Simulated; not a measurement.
# K2SnSe6, PBE with spin-orbit coupling: a self-consistent calculation at fixed positions

Program: an electronic-structure code (development build), plane waves with its own PAW datasets. The cell is a known structure type with other elements put in, at an estimated volume. It was generated, and needn't be a real material.

## Input

Lengths are in Å, energies in eV and positions fractional. Keys for the starting density, mixing and convergence are left out.

```yaml
crystal:
  lattice:
    - [3.303947, 5.722601, 0.0]
    - [-3.303947, 5.722601, 0.0]
    - [0.0, 0.0, 5.467386]
  atoms:
    - { symbol: K, position: [0.3333, 0.3334, 0.7] }
    - { symbol: K, position: [0.6667, 0.6666, 0.3] }
    - { symbol: Sn, position: [0.0, 0.0, 0.0] }
    - { symbol: Se, position: [0.148, 0.704, 0.22] }
    - { symbol: Se, position: [0.148, 0.148, 0.22] }
    - { symbol: Se, position: [0.704, 0.148, 0.22] }
    - { symbol: Se, position: [0.852, 0.296, 0.78] }
    - { symbol: Se, position: [0.296, 0.852, 0.78] }
    - { symbol: Se, position: [0.852, 0.852, 0.78] }
kpoints:
  mp_grid: { grid: [3, 3, 4], shift: [0.0, 0.0, 0.5] }
magnetization:
  noncollinear: true
  spin_orbit: true
scf:
  occupations: { method: fermi_dirac }
hamiltonian:
  pseudopotentials: { kind: paw_fr }
  xc: pbe
basis:
  ecutwfc: 420
```

## Result

- Free energy: -41901.0240 eV per cell, -4655.6693 eV per atom (its zero depends on the PAW datasets)
- Energy extrapolated to zero smearing: -41900.8950 eV per cell
- Valence electrons: 128
- k-points at the start of the run: 12
- Spin: spinor wavefunctions, with every site's spin moment under 0.01 μB

Electrons near each atom are the smooth valence density's integral over a sphere (radii in Å: K 1.40, Sn 1.40, Se 1.40). The spheres may overlap, only waves up to 11 Å⁻¹ are summed, and the values aren't ionic charges.

| Atom | Electrons |
|---|---|
| K 1 | 7.86 |
| K 2 | 7.86 |
| Sn 3 | 15.15 |
| Se 4 | 15.38 |
| Se 5 | 15.38 |
| Se 6 | 15.38 |
| Se 7 | 15.38 |
| Se 8 | 15.38 |
| Se 9 | 15.38 |

Long-wave Fourier components of the smooth valence density, as its integral over the cell times exp(-iG·r), in electrons:

| h k l | d, Å | Re | Im |
|---|---|---|---|
| 0 1 0 | 5.723 | 30.2 | 0.00 |
| 1 0 0 | 5.723 | 30.2 | 0.00 |
| 1 1 0 | 5.723 | 30.2 | 0.00 |
| 0 0 1 | 5.467 | 22.9 | 0.00 |
| 0 1 1 | 3.953 | 10.3 | 0.00 |
| 0 1 -1 | 3.953 | 21.9 | 0.00 |
| 1 0 1 | 3.953 | 10.3 | 0.00 |
| 1 0 -1 | 3.953 | 21.9 | 0.00 |
| 1 1 1 | 3.953 | 21.9 | 0.00 |
| 1 1 -1 | 3.953 | 10.3 | 0.00 |
| 1 -1 0 | 3.304 | -0.58 | 0.00 |
| 1 2 0 | 3.304 | -0.58 | 0.00 |
| 2 1 0 | 3.304 | -0.58 | 0.00 |
| 0 2 0 | 2.861 | -26.6 | 0.00 |

This state isn't known to be the ground state.
